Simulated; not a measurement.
# Sc4Si8Rh4, r2SCAN: a self-consistent calculation at fixed positions

Program: an electronic-structure code (development build), plane waves with its own PAW datasets. The cell matches entry 2106278 of the Crystallography Open Database, at 1.041 times its volume per atom.

## Input

Lengths are in Å, energies in eV and positions fractional. Keys for the starting density, mixing and convergence are left out.

```yaml
crystal:
  lattice:
    - [6.376846, 0.0, 0.0]
    - [0.0, 4.079276, 0.0]
    - [0.0, 0.0, 9.645335]
  atoms:
    - { symbol: Sc, position: [0.2385, 0.25, 0.3181] }
    - { symbol: Sc, position: [0.2615, 0.75, 0.8181] }
    - { symbol: Sc, position: [0.7385, 0.25, 0.1819] }
    - { symbol: Sc, position: [0.7615, 0.75, 0.6819] }
    - { symbol: Si, position: [0.2318, 0.25, 0.0282] }
    - { symbol: Si, position: [0.2682, 0.75, 0.5282] }
    - { symbol: Si, position: [0.7318, 0.25, 0.4718] }
    - { symbol: Si, position: [0.7682, 0.75, 0.9718] }
    - { symbol: Rh, position: [0.5832, 0.25, 0.9008] }
    - { symbol: Rh, position: [0.9168, 0.75, 0.4008] }
    - { symbol: Rh, position: [0.0832, 0.25, 0.5992] }
    - { symbol: Rh, position: [0.4168, 0.75, 0.0992] }
    - { symbol: Si, position: [0.9573, 0.25, 0.8413] }
    - { symbol: Si, position: [0.5427, 0.75, 0.3413] }
    - { symbol: Si, position: [0.4573, 0.25, 0.6587] }
    - { symbol: Si, position: [0.0427, 0.75, 0.1587] }
kpoints:
  mp_grid: { grid: [3, 5, 2], shift: [0.5, 0.0, 0.0] }
magnetization:
  spin_polarized: false
scf:
  occupations: { method: fermi_dirac }
  lower_state_search: "off"
hamiltonian:
  pseudopotentials: { kind: paw }
  xc: r2scan
basis:
  ecutwfc: 500
```

## Result

- Free energy: -39351.1795 eV per cell, -2459.4487 eV per atom (its zero depends on the PAW datasets)
- Energy extrapolated to zero smearing: -39351.1337 eV per cell
- Valence electrons: 144
- k-points at the start of the run: 12
- Spin: not polarised

Electrons near each atom are the smooth valence density's integral over a sphere (radii in Å: Sc 1.40, Si 1.40, Rh 1.40). The spheres may overlap, only waves up to 11 Å⁻¹ are summed, and the values aren't ionic charges.

| Atom | Electrons |
|---|---|
| Sc 1 | 9.59 |
| Sc 2 | 9.59 |
| Sc 3 | 9.59 |
| Sc 4 | 9.59 |
| Si 5 | 3.62 |
| Si 6 | 3.62 |
| Si 7 | 3.62 |
| Si 8 | 3.62 |
| Rh 9 | 16.58 |
| Rh 10 | 16.58 |
| Rh 11 | 16.58 |
| Rh 12 | 16.58 |
| Si 13 | 3.60 |
| Si 14 | 3.60 |
| Si 15 | 3.60 |
| Si 16 | 3.60 |

Long-wave Fourier components of the smooth valence density, as its integral over the cell times exp(-iG·r), in electrons:

| h k l | d, Å | Re | Im |
|---|---|---|---|
| 1 0 1 | 5.319 | -35.3 | 0.00 |
| 1 0 -1 | 5.319 | -35.3 | 0.00 |
| 0 0 2 | 4.823 | 0.56 | 0.00 |
| 1 0 2 | 3.846 | -5.61 | 0.00 |
| 1 0 -2 | 3.846 | 5.61 | 0.00 |
| 0 1 1 | 3.757 | 6.96 | 0.00 |
| 0 1 -1 | 3.757 | -6.96 | 0.00 |
| 1 1 1 | 3.237 | 25.2 | 0.00 |
| 1 1 -1 | 3.237 | 25.2 | 0.00 |
| 1 -1 1 | 3.237 | -25.2 | 0.00 |
| 1 -1 -1 | 3.237 | -25.2 | 0.00 |
| 2 0 0 | 3.188 | -4.05 | 0.00 |
| 2 0 1 | 3.027 | 16.5 | 0.00 |
| 2 0 -1 | 3.027 | -16.5 | 0.00 |

This state isn't known to be the ground state.
